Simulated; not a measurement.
# S8Nb4Sn4, a composed functional: a self-consistent calculation at fixed positions

Program: an electronic-structure code (development build), plane waves with its own PAW datasets. The cell is a slab in vacuum. It was generated, and needn't be a real material.

## Input

Lengths are in Å, energies in eV and positions fractional. Keys for the starting density, mixing and convergence are left out.

```yaml
crystal:
  lattice:
    - [3.473234, 0.0, 0.0]
    - [-0.386775, 17.522871, 0.0]
    - [0.0, 0.0, 21.98348571]
  atoms:
    - { symbol: S, position: [0.540109, 0.160753, 0.4892489] }
    - { symbol: S, position: [0.044013, 0.158994, 0.61334612] }
    - { symbol: S, position: [0.496436, 0.669227, 0.47261951] }
    - { symbol: S, position: [0.033183, 0.687458, 0.61319746] }
    - { symbol: S, position: [0.568828, 0.345272, 0.46447472] }
    - { symbol: S, position: [0.999142, 0.344573, 0.60954119] }
    - { symbol: S, position: [0.577467, 0.850761, 0.46834403] }
    - { symbol: S, position: [0.894884, 0.846229, 0.6122006] }
    - { symbol: Nb, position: [0.523954, 0.259219, 0.38665388] }
    - { symbol: Nb, position: [0.034021, 0.25963, 0.51788044] }
    - { symbol: Nb, position: [0.132459, 0.747203, 0.42253888] }
    - { symbol: Nb, position: [0.445759, 0.761989, 0.56763057] }
    - { symbol: Sn, position: [0.558113, 0.995887, 0.47016984] }
    - { symbol: Sn, position: [0.017049, 0.007898, 0.60058471] }
    - { symbol: Sn, position: [0.578033, 0.493302, 0.47931016] }
    - { symbol: Sn, position: [0.031785, 0.513885, 0.60076258] }
kpoints:
  mp_grid: { grid: [5, 1, 1], shift: [0.0, 0.0, 0.0] }
magnetization:
  spin_polarized: false
scf:
  occupations: { method: gaussian, width: 0.0649 }
  lower_state_search: "off"
hamiltonian:
  pseudopotentials: { kind: paw }
  xc: { exchange: r2scan, correlation: pbe }
efield:
  axis: 3
  dipole_correction: true
  amplitude: -0.177
basis:
  ecutwfc: 500
```

## Result

- Free energy: -49651.0504 eV per cell, -3103.1907 eV per atom (its zero depends on the PAW datasets)
- Energy extrapolated to zero smearing: -49651.0377 eV per cell
- Valence electrons: 156
- k-points at the start of the run: 3
- Spin: not polarised

Electrons near each atom are the smooth valence density's integral over a sphere (radii in Å: S 1.32, Nb 1.40, Sn 1.40). The spheres may overlap, only waves up to 11 Å⁻¹ are summed, and the values aren't ionic charges.

| Atom | Electrons |
|---|---|
| S 1 | 5.33 |
| S 2 | 5.08 |
| S 3 | 5.55 |
| S 4 | 5.53 |
| S 5 | 5.59 |
| S 6 | 5.11 |
| S 7 | 5.38 |
| S 8 | 5.40 |
| Nb 9 | 11.10 |
| Nb 10 | 11.11 |
| Nb 11 | 11.24 |
| Nb 12 | 11.41 |
| Sn 13 | 12.04 |
| Sn 14 | 11.96 |
| Sn 15 | 12.05 |
| Sn 16 | 11.96 |

Long-wave Fourier components of the smooth valence density, as its integral over the cell times exp(-iG·r), in electrons:

| h k l | d, Å | Re | Im |
|---|---|---|---|
| 0 0 1 | 21.983 | -136 | 16.0 |
| 0 1 0 | 17.523 | 0.70 | 0.74 |
| 0 1 1 | 13.703 | -6.67 | 0.12 |
| 0 1 -1 | 13.703 | 5.73 | -2.10 |
| 0 0 2 | 10.992 | 86.8 | -21.9 |
| 0 1 2 | 9.311 | 8.22 | -0.54 |
| 0 1 -2 | 9.311 | -8.46 | 2.44 |
| 0 2 0 | 8.761 | -14.7 | 4.46 |
| 0 2 1 | 8.139 | 14.2 | 8.27 |
| 0 2 -1 | 8.139 | 9.45 | -16.7 |
| 0 0 3 | 7.328 | -30.7 | 13.8 |
| 0 2 2 | 6.851 | -8.53 | -14.4 |
| 0 2 -2 | 6.851 | -1.09 | 21.5 |
| 0 1 3 | 6.761 | -4.22 | 1.83 |

This state isn't known to be the ground state.
